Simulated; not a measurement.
# CoC2N2S2, r2SCAN +U: a self-consistent calculation at fixed positions

Program: an electronic-structure code (development build), plane waves with its own PAW datasets. The cell is a slab in vacuum. It was generated, and needn't be a real material.

## Input

Lengths are in Å, energies in eV and positions fractional. Keys for the starting density, mixing and convergence are left out.

```yaml
crystal:
  lattice:
    - [5.723775, 0.0, 0.0]
    - [1.547052, 6.075108, 0.0]
    - [0.0, 0.0, 13.259198]
  atoms:
    - { symbol: Co, position: [0.771273, 0.06654, 0.206434], spin: 3.0 }
    - { symbol: C, position: [0.36147, 0.830018, 0.144685] }
    - { symbol: C, position: [0.456327, 0.225857, 0.013406] }
    - { symbol: "N", position: [0.538055, 0.880314, 0.169879] }
    - { symbol: "N", position: [0.006896, 0.249603, 0.244622] }
    - { symbol: S, position: [0.112924, 0.769907, 0.108129] }
    - { symbol: S, position: [0.704374, 0.286219, 0.047838] }
kpoints:
  mp_grid: { grid: [3, 3, 1], shift: [0.0, 0.5, 0.0] }
magnetization:
  spin_polarized: true
scf:
  occupations: { method: fermi_dirac }
hamiltonian:
  pseudopotentials: { kind: paw }
  xc: r2scan
  hubbard: { projectors: atomic, sites: [{ species: Co, l: d, u_eff: 1.21 }] }
basis:
  ecutwfc: 500
```

## Result

- Free energy: -8206.4090 eV per cell, -1172.3441 eV per atom (its zero depends on the PAW datasets)
- Energy extrapolated to zero smearing: -8206.4077 eV per cell
- Valence electrons: 47
- k-points at the start of the run: 5
- Spin: collinear
- Total spin moment of the cell: about 1.0 μB

Electrons near each atom are the smooth valence density's integral over a sphere (radii in Å: Co 1.39, C 1.06, N 1.02, S 1.32). The spheres may overlap, only waves up to 11 Å⁻¹ are summed, and the values aren't ionic charges. The spin moments are the program's own, from other spheres that don't overlap.

| Atom | Electrons | Spin moment, μB |
|---|---|---|
| Co 1 | 16.11 | 2.34 |
| C 2 | 4.80 | 0.00 |
| C 3 | 3.50 | 0.06 |
| N 4 | 5.35 | 0.02 |
| N 5 | 4.27 | -1.42 |
| S 6 | 5.62 | 0.03 |
| S 7 | 5.58 | -0.01 |

Eigenvalues of the Hubbard occupation matrices (spin up; spin down):

- Co 1 3d: 0.97 0.99 0.99 1.00 1.00; 0.08 0.10 0.38 0.98 0.99

Long-wave Fourier components of the smooth valence density, as its integral over the cell times exp(-iG·r), in electrons:

| h k l | d, Å | Re | Im |
|---|---|---|---|
| 0 0 1 | 13.259 | 23.2 | -33.9 |
| 0 0 2 | 6.630 | -12.7 | -24.1 |
| 0 1 0 | 6.075 | 19.1 | -7.93 |
| 1 0 0 | 5.547 | -0.86 | 13.5 |
| 0 1 1 | 5.523 | 2.28 | -19.9 |
| 0 1 -1 | 5.523 | 10.5 | 14.9 |
| 1 0 1 | 5.117 | 7.99 | 1.27 |
| 1 0 -1 | 5.117 | -16.5 | 6.24 |
| 1 1 0 | 4.717 | 10.8 | 9.10 |
| 0 1 2 | 4.479 | -10.4 | -9.38 |
| 0 1 -2 | 4.479 | -16.2 | 12.6 |
| 1 1 1 | 4.444 | 11.4 | -2.02 |
| 1 1 -1 | 4.444 | 0.19 | 13.3 |
| 0 0 3 | 4.420 | -14.3 | 5.54 |

This state isn't known to be the ground state.
